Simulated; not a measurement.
# Na2N4P2, revPBE: a self-consistent calculation at fixed positions

Program: an electronic-structure code (development build), plane waves with its own PAW datasets. The cell is strained, with displaced atoms. It was generated, and needn't be a real material.

## Input

Lengths are in Å, energies in eV and positions fractional. Keys for the starting density, mixing and convergence are left out.

```yaml
crystal:
  lattice:
    - [-2.489108, 2.491702, 3.498032]
    - [2.489657, -2.490479, 3.497552]
    - [2.484608, 2.48598, -3.497161]
  atoms:
    - { symbol: Na, position: [0.508646, 0.469702, 0.993052] }
    - { symbol: Na, position: [0.280455, 0.784517, 0.528836] }
    - { symbol: "N", position: [0.345466, 0.268711, 0.384094] }
    - { symbol: "N", position: [0.763706, 0.131871, 0.163864] }
    - { symbol: "N", position: [0.903929, 0.972041, 0.623245] }
    - { symbol: "N", position: [0.984682, 0.602746, 0.873414] }
    - { symbol: P, position: [0.035574, 0.965001, 0.030625] }
    - { symbol: P, position: [0.736739, 0.248674, 0.511443] }
kpoints:
  mp_grid: { grid: [5, 5, 5], shift: [0.0, 0.0, 0.0] }
magnetization:
  spin_polarized: false
scf:
  occupations: { method: gaussian, width: 0.0137 }
  lower_state_search: "off"
hamiltonian:
  pseudopotentials: { kind: paw }
  xc: revpbe
basis:
  ecutwfc: 420
```

## Result

- Free energy: -6035.4267 eV per cell, -754.4283 eV per atom (its zero depends on the PAW datasets)
- Energy extrapolated to zero smearing: -6035.4267 eV per cell
- Valence electrons: 48
- k-points at the start of the run: 63
- Spin: not polarised

Electrons near each atom are the smooth valence density's integral over a sphere (radii in Å: Na 1.40, N 1.02, P 1.39). The spheres may overlap, only waves up to 11 Å⁻¹ are summed, and the values aren't ionic charges.

| Atom | Electrons |
|---|---|
| Na 1 | 8.50 |
| Na 2 | 8.55 |
| N 3 | 5.36 |
| N 4 | 5.25 |
| N 5 | 5.05 |
| N 6 | 5.56 |
| P 7 | 7.60 |
| P 8 | 7.41 |

Long-wave Fourier components of the smooth valence density, as the integral over the cell of the density times exp(-iG·r), in electrons:

| h k l | d, Å | Re | Im |
|---|---|---|---|
| 1 0 0 | 4.056 | -0.85 | -1.30 |
| 0 1 -1 | 4.055 | -1.18 | -0.61 |
| 0 1 0 | 4.054 | 0.03 | -0.19 |
| 1 0 -1 | 4.054 | -1.38 | 2.17 |
| 1 -1 0 | 3.522 | 1.09 | -2.89 |
| 0 0 1 | 3.515 | -0.87 | 0.87 |
| 1 1 -1 | 3.498 | -0.77 | 2.24 |
| 1 -1 1 | 2.489 | 8.78 | -2.62 |
| 1 -1 -1 | 2.487 | 5.71 | -1.02 |
| 2 0 -1 | 2.482 | 14.6 | -11.6 |
| 0 2 -1 | 2.482 | 14.7 | -8.27 |
| 1 1 0 | 2.480 | 13.0 | 5.86 |
| 1 1 -2 | 2.479 | 12.6 | 8.89 |
| 2 -1 0 | 2.123 | -8.27 | 3.84 |

This state isn't known to be the ground state.
